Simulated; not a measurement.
# Cr2F6, PBE +U: a self-consistent calculation at fixed positions

Program: an electronic-structure code (development build), plane waves with its own PAW datasets. The cell matches entry 2102655 of the Crystallography Open Database, at 1.009 times its volume per atom.

## Input

Lengths are in Å, energies in eV and positions fractional. Keys for the starting density, mixing and convergence are left out.

```yaml
crystal:
  lattice:
    - [2.39998497, 1.38563278, 4.42520922]
    - [-2.39998497, 1.38563278, 4.42520922]
    - [0.0, -2.77126555, 4.42520922]
  atoms:
    - { symbol: Cr, position: [0.0, 0.0, 0.0], spin: 3.0 }
    - { symbol: Cr, position: [0.5, 0.5, 0.5], spin: 3.0 }
    - { symbol: F, position: [0.8919, 0.6081, 0.25] }
    - { symbol: F, position: [0.25, 0.8919, 0.6081] }
    - { symbol: F, position: [0.6081, 0.25, 0.8919] }
    - { symbol: F, position: [0.1081, 0.3919, 0.75] }
    - { symbol: F, position: [0.75, 0.1081, 0.3919] }
    - { symbol: F, position: [0.3919, 0.75, 0.1081] }
kpoints:
  mp_grid: { grid: [5, 5, 5], shift: [0.5, 0.5, 0.5] }
magnetization:
  spin_polarized: true
scf:
  occupations: { method: fermi_dirac }
hamiltonian:
  pseudopotentials: { kind: paw }
  xc: pbe
  hubbard: { projectors: atomic, sites: [{ species: Cr, l: d, u_eff: 2.48 }] }
basis:
  ecutwfc: 420
```

## Result

- Free energy: -11606.4234 eV per cell, -1450.8029 eV per atom (its zero depends on the PAW datasets)
- Energy extrapolated to zero smearing: -11606.4234 eV per cell
- Valence electrons: 70
- k-points at the start of the run: 19
- Spin: collinear
- Total spin moment of the cell: about 6.0 μB

Electrons near each atom are the smooth valence density's integral over a sphere (radii in Å: Cr 1.40, F 0.96). The spheres may overlap, only waves up to 11 Å⁻¹ are summed, and the values aren't ionic charges. The spin moments are the program's own, from other spheres that don't overlap.

| Atom | Electrons | Spin moment, μB |
|---|---|---|
| Cr 1 | 14.35 | 2.40 |
| Cr 2 | 14.35 | 2.40 |
| F 3 | 6.77 | 0.01 |
| F 4 | 6.77 | 0.01 |
| F 5 | 6.77 | 0.01 |
| F 6 | 6.77 | 0.01 |
| F 7 | 6.77 | 0.01 |
| F 8 | 6.77 | 0.01 |

Long-wave Fourier components of the smooth valence density, as its integral over the cell times exp(-iG·r), in electrons:

| h k l | d, Å | Re | Im |
|---|---|---|---|
| 1 1 0 | 3.523 | 23.0 | 0.00 |
| 0 1 1 | 3.523 | 23.0 | 0.00 |
| 1 0 1 | 3.523 | 23.0 | 0.00 |
| 1 1 2 | 2.594 | 14.1 | 0.00 |
| 1 2 1 | 2.594 | 14.1 | 0.00 |
| 2 1 1 | 2.594 | 14.1 | 0.00 |
| 0 1 -1 | 2.400 | 1.89 | 0.00 |
| 1 0 -1 | 2.400 | 1.89 | 0.00 |
| 1 -1 0 | 2.400 | 1.89 | 0.00 |
| 2 2 2 | 2.213 | -11.8 | 0.00 |
| 1 2 0 | 2.110 | 21.4 | 0.00 |
| 2 1 0 | 2.110 | -21.4 | 0.00 |
| 0 1 2 | 2.110 | 21.4 | 0.00 |
| 0 2 1 | 2.110 | -21.4 | 0.00 |

This state isn't known to be the ground state.
